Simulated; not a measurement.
# AgPdLi2, PBE: a self-consistent calculation at fixed positions

Program: an electronic-structure code (development build), plane waves with its own PAW datasets. The cell is a known structure type with other elements put in, then strained and with its atoms displaced. It was generated, and needn't be a real material.

## Input

Lengths are in Å, energies in eV and positions fractional. Keys for the starting density, mixing and convergence are left out.

```yaml
crystal:
  lattice:
    - [0.049517, 3.017231, 3.039447]
    - [3.144342, 0.003838, 3.085126]
    - [3.172168, 3.090735, -0.023987]
  atoms:
    - { symbol: Ag, position: [0.997468, 0.003741, 0.005144] }
    - { symbol: Pd, position: [0.764056, 0.747173, 0.748652] }
    - { symbol: Li, position: [0.503149, 0.496504, 0.507764] }
    - { symbol: Li, position: [0.239904, 0.247439, 0.256981] }
kpoints:
  mp_grid: { grid: [5, 5, 5], shift: [0.5, 0.5, 0.0] }
magnetization:
  spin_polarized: false
scf:
  occupations: { method: fermi_dirac, width: 0.0572 }
  lower_state_search: "off"
hamiltonian:
  pseudopotentials: { kind: paw }
  xc: pbe
basis:
  ecutwfc: 420
```

## Result

- Free energy: -14973.9650 eV per cell, -3743.4913 eV per atom (its zero depends on the PAW datasets)
- Energy extrapolated to zero smearing: -14973.9605 eV per cell
- Valence electrons: 43
- k-points at the start of the run: 63
- Spin: not polarised

Electrons near each atom are the smooth valence density's integral over a sphere (radii in Å: Ag 1.40, Pd 1.40, Li 1.40). The spheres may overlap, only waves up to 11 Å⁻¹ are summed, and the values aren't ionic charges.

| Atom | Electrons |
|---|---|
| Ag 1 | 18.21 |
| Pd 2 | 17.32 |
| Li 3 | 2.86 |
| Li 4 | 2.82 |

Long-wave Fourier components of the smooth valence density, as its integral over the cell times exp(-iG·r), in electrons:

| h k l | d, Å | Re | Im |
|---|---|---|---|
| 0 0 1 | 3.612 | 11.9 | 10.8 |
| 1 1 1 | 3.573 | 11.2 | -11.6 |
| 0 1 0 | 3.569 | 11.8 | 10.7 |
| 1 0 0 | 3.498 | 13.2 | 11.2 |
| 0 1 1 | 3.133 | 0.93 | -1.05 |
| 1 1 0 | 3.074 | 0.99 | 0.61 |
| 1 0 1 | 3.051 | 0.99 | 0.57 |
| 1 1 2 | 2.214 | 21.1 | -1.30 |
| 1 2 1 | 2.202 | 21.0 | -0.93 |
| 0 1 -1 | 2.190 | 20.9 | 0.36 |
| 1 0 -1 | 2.186 | 20.8 | -0.15 |
| 1 -1 0 | 2.159 | 20.5 | -0.50 |
| 2 1 1 | 2.141 | 20.2 | -1.39 |
| 0 1 2 | 1.895 | 6.58 | -5.92 |

This state isn't known to be the ground state.
